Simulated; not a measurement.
# Se4In2Cd, r2SCAN: a self-consistent calculation at fixed positions

Program: an electronic-structure code (development build), plane waves with its own PAW datasets. The cell is a known structure type with other elements put in, then strained and with its atoms displaced. It was generated, and needn't be a real material.

## Input

Lengths are in Å, energies in eV and positions fractional. Keys for the starting density, mixing and convergence are left out.

```yaml
crystal:
  lattice:
    - [-0.064036, 5.695509, -0.032951]
    - [5.779837, -0.064036, 0.013085]
    - [2.844818, 2.848682, -5.82776]
  atoms:
    - { symbol: Se, position: [0.324272, 0.384136, 0.753503] }
    - { symbol: Se, position: [0.577794, 0.088344, 0.251304] }
    - { symbol: Se, position: [0.880247, 0.832204, 0.759289] }
    - { symbol: Se, position: [0.115127, 0.644211, 0.271646] }
    - { symbol: In, position: [0.74063, 0.266608, 0.489377] }
    - { symbol: Cd, position: [0.030495, 0.994475, 0.996839] }
    - { symbol: In, position: [0.51218, 0.495872, 0.992513] }
kpoints:
  mp_grid: { grid: [4, 4, 3], shift: [0.0, 0.5, 0.5] }
magnetization:
  spin_polarized: false
scf:
  occupations: { method: fermi_dirac, width: 0.0777 }
  lower_state_search: "off"
hamiltonian:
  pseudopotentials: { kind: paw }
  xc: r2scan
basis:
  ecutwfc: 500
```

## Result

- Free energy: -41408.0805 eV per cell, -5915.4401 eV per atom (its zero depends on the PAW datasets)
- Energy extrapolated to zero smearing: -41408.0805 eV per cell
- Valence electrons: 110
- k-points at the start of the run: 24
- Spin: not polarised

Electrons near each atom are the smooth valence density's integral over a sphere (radii in Å: Se 1.40, In 1.40, Cd 1.40). The spheres may overlap, only waves up to 11 Å⁻¹ are summed, and the values aren't ionic charges.

| Atom | Electrons |
|---|---|
| Se 1 | 15.22 |
| Se 2 | 15.06 |
| Se 3 | 15.17 |
| Se 4 | 15.17 |
| In 5 | 11.38 |
| Cd 6 | 19.04 |
| In 7 | 11.62 |

Long-wave Fourier components of the smooth valence density, as the integral over the cell of the density times exp(-iG·r), in electrons:

| h k l | d, Å | Re | Im |
|---|---|---|---|
| 0 0 1 | 5.817 | 16.7 | 0.24 |
| 0 1 0 | 5.184 | 5.39 | -3.51 |
| 0 1 1 | 5.167 | 9.03 | 2.75 |
| 1 0 1 | 5.138 | 7.26 | -5.54 |
| 1 0 0 | 5.092 | 7.87 | 2.27 |
| 1 -1 0 | 4.102 | 14.2 | -8.34 |
| 1 1 1 | 4.011 | 14.1 | -3.82 |
| 1 -1 1 | 3.370 | 29.2 | 43.9 |
| 1 -1 -1 | 3.335 | 36.4 | -48.7 |
| 1 1 2 | 3.310 | 36.3 | -44.6 |
| 1 1 0 | 3.295 | 19.4 | 41.1 |
| 0 1 -1 | 3.227 | 7.97 | 12.9 |
| 1 0 2 | 3.223 | 4.62 | 12.7 |
| 0 1 2 | 3.214 | 3.25 | -14.0 |

This state isn't known to be the ground state.
